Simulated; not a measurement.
# Ba2Cr2O6, r2SCAN: a self-consistent calculation at fixed positions

Program: an electronic-structure code (development build), plane waves with its own PAW datasets. The cell is a known structure type with other elements put in, at an estimated volume. It was generated, and needn't be a real material.

## Input

Lengths are in Å, energies in eV and positions fractional. Keys for the starting density, mixing and convergence are left out.

```yaml
crystal:
  lattice:
    - [-3.91411417, -2.78831993, 2.79819647]
    - [-3.91411417, 2.78831993, -2.79819647]
    - [0.0, 2.78831993, 2.79819647]
  atoms:
    - { symbol: Ba, position: [0.0, 0.0, 0.0], spin: 0.0 }
    - { symbol: Ba, position: [0.5, 0.5, 0.0], spin: 0.0 }
    - { symbol: Cr, position: [0.0085, 0.4915, 0.517], spin: 3.0 }
    - { symbol: Cr, position: [0.5085, 0.9915, 0.517], spin: 3.0 }
    - { symbol: O, position: [0.2445, 0.7555, 0.489], spin: 0.0 }
    - { symbol: O, position: [0.7445, 0.2555, 0.489], spin: 0.0 }
    - { symbol: O, position: [0.246165, 0.253835, 0.50453], spin: 0.0 }
    - { symbol: O, position: [0.746165, 0.753835, 0.50453], spin: 0.0 }
    - { symbol: O, position: [0.002265, 0.497735, 0.99233], spin: 0.0 }
    - { symbol: O, position: [0.502265, 0.997735, 0.99233], spin: 0.0 }
kpoints:
  mp_grid: { grid: [3, 3, 5], shift: [0.0, 0.0, 0.0] }
magnetization:
  spin_polarized: true
scf:
  occupations: { method: cold, width: 0.0691 }
hamiltonian:
  pseudopotentials: { kind: paw }
  xc: r2scan
basis:
  ecutwfc: 500
```

## Result

- Free energy: -22115.9203 eV per cell, -2211.5920 eV per atom (its zero depends on the PAW datasets)
- Energy extrapolated to zero smearing: -22115.9212 eV per cell
- Valence electrons: 84
- k-points at the start of the run: 16
- Spin: collinear
- Total spin moment of the cell: about 4.0 μB

Electrons near each atom are the smooth valence density's integral over a sphere (radii in Å: Ba 1.40, Cr 1.40, O 0.95). The spheres may overlap, only waves up to 11 Å⁻¹ are summed, and the values aren't ionic charges. The spin moments are the program's own, from other spheres that don't overlap.

| Atom | Electrons | Spin moment, μB |
|---|---|---|
| Ba 1 | 7.46 | -0.01 |
| Ba 2 | 7.46 | -0.01 |
| Cr 3 | 14.19 | 1.75 |
| Cr 4 | 14.19 | 1.75 |
| O 5 | 5.72 | -0.04 |
| O 6 | 5.72 | -0.04 |
| O 7 | 5.72 | -0.04 |
| O 8 | 5.72 | -0.04 |
| O 9 | 5.72 | -0.04 |
| O 10 | 5.72 | -0.04 |

Long-wave Fourier components of the smooth valence density, as the integral over the cell of the density times exp(-iG·r), in electrons:

| h k l | d, Å | Re | Im |
|---|---|---|---|
| 0 0 1 | 3.950 | -21.0 | 2.38 |
| 1 -1 0 | 3.950 | -21.0 | 2.38 |
| 1 1 0 | 3.914 | -21.2 | 0.00 |
| 1 -1 1 | 2.798 | 14.4 | -2.95 |
| 1 -1 -1 | 2.788 | 14.8 | 0.00 |
| 0 2 0 | 2.780 | 14.7 | 3.16 |
| 1 1 1 | 2.780 | 14.7 | -3.15 |
| 1 1 -1 | 2.780 | 14.7 | 3.15 |
| 2 0 0 | 2.780 | 14.7 | -3.16 |
| 0 2 -1 | 2.276 | 10.2 | -4.52 |
| 2 0 1 | 2.276 | 10.2 | 4.52 |
| 0 2 1 | 2.271 | 9.82 | 0.00 |
| 2 0 -1 | 2.271 | 9.82 | 0.00 |
| 0 0 2 | 1.975 | 32.1 | -1.66 |

This state isn't known to be the ground state.
